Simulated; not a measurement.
# F24Ag3HgSn4, r2SCAN: a self-consistent calculation at fixed positions

Program: an electronic-structure code (development build), plane waves with its own PAW datasets. The cell is a crystal's, with a point defect. It was generated, and needn't be a real material.

## Input

Lengths are in Å, energies in eV and positions fractional. Keys for the starting density, mixing and convergence are left out.

```yaml
crystal:
  lattice:
    - [8.266196, 4.636838, 0.279379]
    - [-4.929673, 6.285107, 4.885616]
    - [0.178037, -2.648037, 4.967915]
  atoms:
    - { symbol: F, position: [0.132658, 0.351888, 0.377199] }
    - { symbol: F, position: [0.136736, 0.865511, 0.87226] }
    - { symbol: F, position: [0.633355, 0.120283, 0.632951] }
    - { symbol: F, position: [0.628252, 0.617315, 0.125647] }
    - { symbol: F, position: [0.380195, 0.392653, 0.870127] }
    - { symbol: F, position: [0.377109, 0.888994, 0.375662] }
    - { symbol: F, position: [0.865609, 0.138641, 0.134566] }
    - { symbol: F, position: [0.876285, 0.635213, 0.623097] }
    - { symbol: F, position: [0.280086, 0.073282, 0.644846] }
    - { symbol: F, position: [0.290737, 0.577578, 0.152975] }
    - { symbol: F, position: [0.782464, 0.324733, 0.395792] }
    - { symbol: F, position: [0.785969, 0.829943, 0.89011] }
    - { symbol: F, position: [0.208228, 0.170758, 0.110556] }
    - { symbol: F, position: [0.216774, 0.665387, 0.617504] }
    - { symbol: F, position: [0.710574, 0.422314, 0.858531] }
    - { symbol: F, position: [0.719464, 0.916391, 0.340362] }
    - { symbol: F, position: [0.441026, 0.345938, 0.390014] }
    - { symbol: F, position: [0.438516, 0.848192, 0.890871] }
    - { symbol: F, position: [0.937784, 0.097273, 0.645143] }
    - { symbol: F, position: [0.928957, 0.604304, 0.115695] }
    - { symbol: F, position: [0.066188, 0.404108, 0.866278] }
    - { symbol: F, position: [0.079067, 0.896073, 0.362114] }
    - { symbol: F, position: [0.576671, 0.152758, 0.100035] }
    - { symbol: F, position: [0.564514, 0.641858, 0.60055] }
    - { symbol: Ag, position: [0.009287, 0.005876, 0.000131] }
    - { symbol: Ag, position: [0.988602, 0.499278, 0.497642] }
    - { symbol: Hg, position: [0.496061, 0.248608, 0.747265] }
    - { symbol: Ag, position: [0.505035, 0.744084, 0.249905] }
    - { symbol: Sn, position: [0.250326, 0.375406, 0.132132] }
    - { symbol: Sn, position: [0.249073, 0.869315, 0.631734] }
    - { symbol: Sn, position: [0.747257, 0.123391, 0.3613] }
    - { symbol: Sn, position: [0.746595, 0.62383, 0.874423] }
kpoints:
  mp_grid: { grid: [2, 2, 3], shift: [0.0, 0.5, 0.0] }
magnetization:
  spin_polarized: false
scf:
  occupations: { method: cold, width: 0.2519 }
  lower_state_search: "off"
hamiltonian:
  pseudopotentials: { kind: paw }
  xc: r2scan
basis:
  ecutwfc: 500
```

## Result

- Free energy: -80226.2495 eV per cell, -2507.0703 eV per atom (its zero depends on the PAW datasets)
- Energy extrapolated to zero smearing: -80226.2433 eV per cell
- Valence electrons: 301
- k-points at the start of the run: 6
- Spin: not polarised

Electrons near each atom are the smooth valence density's integral over a sphere (radii in Å: F 0.96, Ag 1.40, Hg 1.40, Sn 1.40). The spheres may overlap, only waves up to 11 Å⁻¹ are summed, and the values aren't ionic charges.

| Atom | Electrons |
|---|---|
| F 1 | 6.76 |
| F 2 | 6.80 |
| F 3 | 6.76 |
| F 4 | 6.78 |
| F 5 | 6.74 |
| F 6 | 6.72 |
| F 7 | 6.81 |
| F 8 | 6.75 |
| F 9 | 6.76 |
| F 10 | 6.76 |
| F 11 | 6.77 |
| F 12 | 6.74 |
| F 13 | 6.76 |
| F 14 | 6.76 |
| F 15 | 6.77 |
| F 16 | 6.75 |
| F 17 | 6.73 |
| F 18 | 6.70 |
| F 19 | 6.68 |
| F 20 | 6.72 |
| F 21 | 6.70 |
| F 22 | 6.72 |
| F 23 | 6.77 |
| F 24 | 6.71 |
| Ag 25 | 17.77 |
| Ag 26 | 17.78 |
| Hg 27 | 18.55 |
| Ag 28 | 17.88 |
| Sn 29 | 12.78 |
| Sn 30 | 12.99 |
| Sn 31 | 13.00 |
| Sn 32 | 12.85 |

Long-wave Fourier components of the smooth valence density, as its integral over the cell times exp(-iG·r), in electrons:

| h k l | d, Å | Re | Im |
|---|---|---|---|
| 1 0 0 | 9.291 | -2.17 | 0.99 |
| 0 1 0 | 9.244 | -1.01 | -1.29 |
| 1 -1 0 | 6.889 | 1.73 | -2.23 |
| 1 1 0 | 6.262 | 2.41 | -2.50 |
| 0 0 1 | 5.510 | 1.36 | 0.31 |
| 1 0 -1 | 5.122 | -1.88 | 0.44 |
| 0 1 1 | 4.981 | 5.17 | 0.12 |
| 1 -1 -1 | 4.807 | -4.69 | 3.61 |
| 2 0 0 | 4.646 | 5.57 | -2.67 |
| 0 2 0 | 4.622 | -1.40 | -3.00 |
| 0 1 -1 | 4.519 | 1.97 | 0.93 |
| 1 0 1 | 4.431 | 2.52 | 0.76 |
| 2 -1 0 | 4.319 | -2.01 | -3.89 |
| 1 -2 0 | 4.305 | 8.87 | -0.09 |

This state isn't known to be the ground state.
